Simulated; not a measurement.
# F6MnRb2Na, PBE: a self-consistent calculation at fixed positions

Program: an electronic-structure code (development build), plane waves with its own PAW datasets. The cell is strained, with displaced atoms. It was generated, and needn't be a real material.

## Input

Lengths are in Å, energies in eV and positions fractional. Keys for the starting density, mixing and convergence are left out.

```yaml
crystal:
  lattice:
    - [0.037846, 5.922587, 0.113733]
    - [5.985231, 0.037846, 0.034015]
    - [2.986639, 2.89696, -4.210194]
  atoms:
    - { symbol: F, position: [0.248285, 0.223224, 0.541077] }
    - { symbol: F, position: [0.769655, 0.772158, 0.450104] }
    - { symbol: Mn, position: [0.003989, 0.021084, 0.981578] }
    - { symbol: Rb, position: [0.772687, 0.250076, 0.492453] }
    - { symbol: Rb, position: [0.243651, 0.74779, 0.507858] }
    - { symbol: F, position: [0.240093, 0.215036, 0.000114] }
    - { symbol: F, position: [0.211395, 0.76265, 0.024564] }
    - { symbol: F, position: [0.766558, 0.773364, 0.996017] }
    - { symbol: F, position: [0.769191, 0.217872, 0.010098] }
    - { symbol: Na, position: [0.493886, 0.507922, 0.019258] }
kpoints:
  mp_grid: { grid: [4, 4, 4], shift: [0.5, 0.0, 0.5] }
magnetization:
  spin_polarized: false
scf:
  occupations: { method: fermi_dirac }
  lower_state_search: "off"
hamiltonian:
  pseudopotentials: { kind: paw }
  xc: pbe
basis:
  ecutwfc: 420
```

## Result

- Free energy: -16778.8014 eV per cell, -1677.8801 eV per atom (its zero depends on the PAW datasets)
- Energy extrapolated to zero smearing: -16778.6136 eV per cell
- Valence electrons: 84
- k-points at the start of the run: 32
- Spin: not polarised

Electrons near each atom are the smooth valence density's integral over a sphere (radii in Å: F 0.96, Mn 1.40, Rb 1.40, Na 1.40). The spheres may overlap, only waves up to 11 Å⁻¹ are summed, and the values aren't ionic charges.

| Atom | Electrons |
|---|---|
| F 1 | 6.72 |
| F 2 | 6.69 |
| Mn 3 | 15.40 |
| Rb 4 | 7.47 |
| Rb 5 | 7.47 |
| F 6 | 6.71 |
| F 7 | 6.71 |
| F 8 | 6.70 |
| F 9 | 6.74 |
| Na 10 | 8.41 |

Long-wave Fourier components of the smooth valence density, as the integral over the cell of the density times exp(-iG·r), in electrons:

| h k l | d, Å | Re | Im |
|---|---|---|---|
| 1 0 0 | 4.959 | 10.3 | -0.59 |
| 0 1 0 | 4.931 | 10.8 | -0.95 |
| 0 1 1 | 4.880 | 10.7 | 1.19 |
| 1 0 1 | 4.784 | 9.68 | 1.56 |
| 0 0 1 | 4.282 | 20.6 | -1.06 |
| 1 1 1 | 4.235 | 20.6 | -1.30 |
| 1 -1 0 | 4.183 | 20.8 | 1.01 |
| 1 1 0 | 3.066 | 14.9 | -0.44 |
| 1 -1 -1 | 3.021 | 15.1 | 0.01 |
| 0 2 1 | 2.992 | 15.2 | -3.28 |
| 1 -1 1 | 2.963 | 14.9 | 2.65 |
| 2 0 1 | 2.959 | 14.4 | -1.21 |
| 1 1 2 | 2.959 | 14.7 | -2.91 |
| 1 0 -1 | 2.611 | 1.88 | -1.63 |

This state isn't known to be the ground state. Spin polarisation was switched off, and a magnetic state may lie much lower.
